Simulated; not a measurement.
# V2O4, PBE +U: a self-consistent calculation at fixed positions

Program: an electronic-structure code (development build), plane waves with its own PAW datasets. The cell is a known structure type with other elements put in, at an estimated volume. It was generated, and needn't be a real material.

## Input

Lengths are in Å, energies in eV and positions fractional. Keys for the starting density, mixing and convergence are left out.

```yaml
crystal:
  lattice:
    - [4.57677251, 0.0, 0.0]
    - [0.0, 4.57677251, 0.0]
    - [0.0, 0.0, 3.00854908]
  atoms:
    - { symbol: V, position: [0.0, 0.0, 0.0], spin: 1.0 }
    - { symbol: V, position: [0.5, 0.5, 0.5], spin: 1.0 }
    - { symbol: O, position: [0.304, 0.304, 0.0] }
    - { symbol: O, position: [0.696, 0.696, 0.0] }
    - { symbol: O, position: [0.804, 0.196, 0.5] }
    - { symbol: O, position: [0.196, 0.804, 0.5] }
kpoints:
  mp_grid: { grid: [4, 4, 6], shift: [0.5, 0.5, 0.5] }
magnetization:
  spin_polarized: true
scf:
  occupations: { method: fermi_dirac, width: 0.0647 }
hamiltonian:
  pseudopotentials: { kind: paw }
  xc: pbe
  hubbard:
    projectors: all-electron-ortho-atomic
    sites: [{ species: V, l: d, u_eff: 3.54 }]
basis:
  ecutwfc: 420
```

## Result

- Free energy: -8092.4680 eV per cell, -1348.7447 eV per atom (its zero depends on the PAW datasets)
- Energy extrapolated to zero smearing: -8092.4680 eV per cell
- Valence electrons: 50
- k-points at the start of the run: 9
- Spin: collinear
- Total spin moment of the cell: about 2.0 μB

Electrons near each atom are the smooth valence density's integral over a sphere (radii in Å: V 1.40, O 0.95). The spheres may overlap, only waves up to 11 Å⁻¹ are summed, and the values aren't ionic charges. The spin moments are the program's own, from other spheres that don't overlap.

| Atom | Electrons | Spin moment, μB |
|---|---|---|
| V 1 | 12.90 | 0.90 |
| V 2 | 12.90 | 0.90 |
| O 3 | 5.73 | -0.07 |
| O 4 | 5.73 | -0.07 |
| O 5 | 5.73 | -0.07 |
| O 6 | 5.73 | -0.07 |

Long-wave Fourier components of the smooth valence density, as its integral over the cell times exp(-iG·r), in electrons:

| h k l | d, Å | Re | Im |
|---|---|---|---|
| 1 1 0 | 3.236 | 19.1 | 0.00 |
| 1 -1 0 | 3.236 | 19.1 | 0.00 |
| 0 1 1 | 2.514 | 8.90 | 0.00 |
| 0 1 -1 | 2.514 | 8.90 | 0.00 |
| 1 0 1 | 2.514 | 8.90 | 0.00 |
| 1 0 -1 | 2.514 | 8.90 | 0.00 |
| 0 2 0 | 2.288 | 1.98 | 0.00 |
| 2 0 0 | 2.288 | 1.98 | 0.00 |
| 1 1 1 | 2.204 | -12.1 | 0.00 |
| 1 1 -1 | 2.204 | -12.1 | 0.00 |
| 1 -1 1 | 2.204 | 12.1 | 0.00 |
| 1 -1 -1 | 2.204 | 12.1 | 0.00 |
| 1 2 0 | 2.047 | 7.58 | 0.00 |
| 1 -2 0 | 2.047 | -7.58 | 0.00 |

This state isn't known to be the ground state.
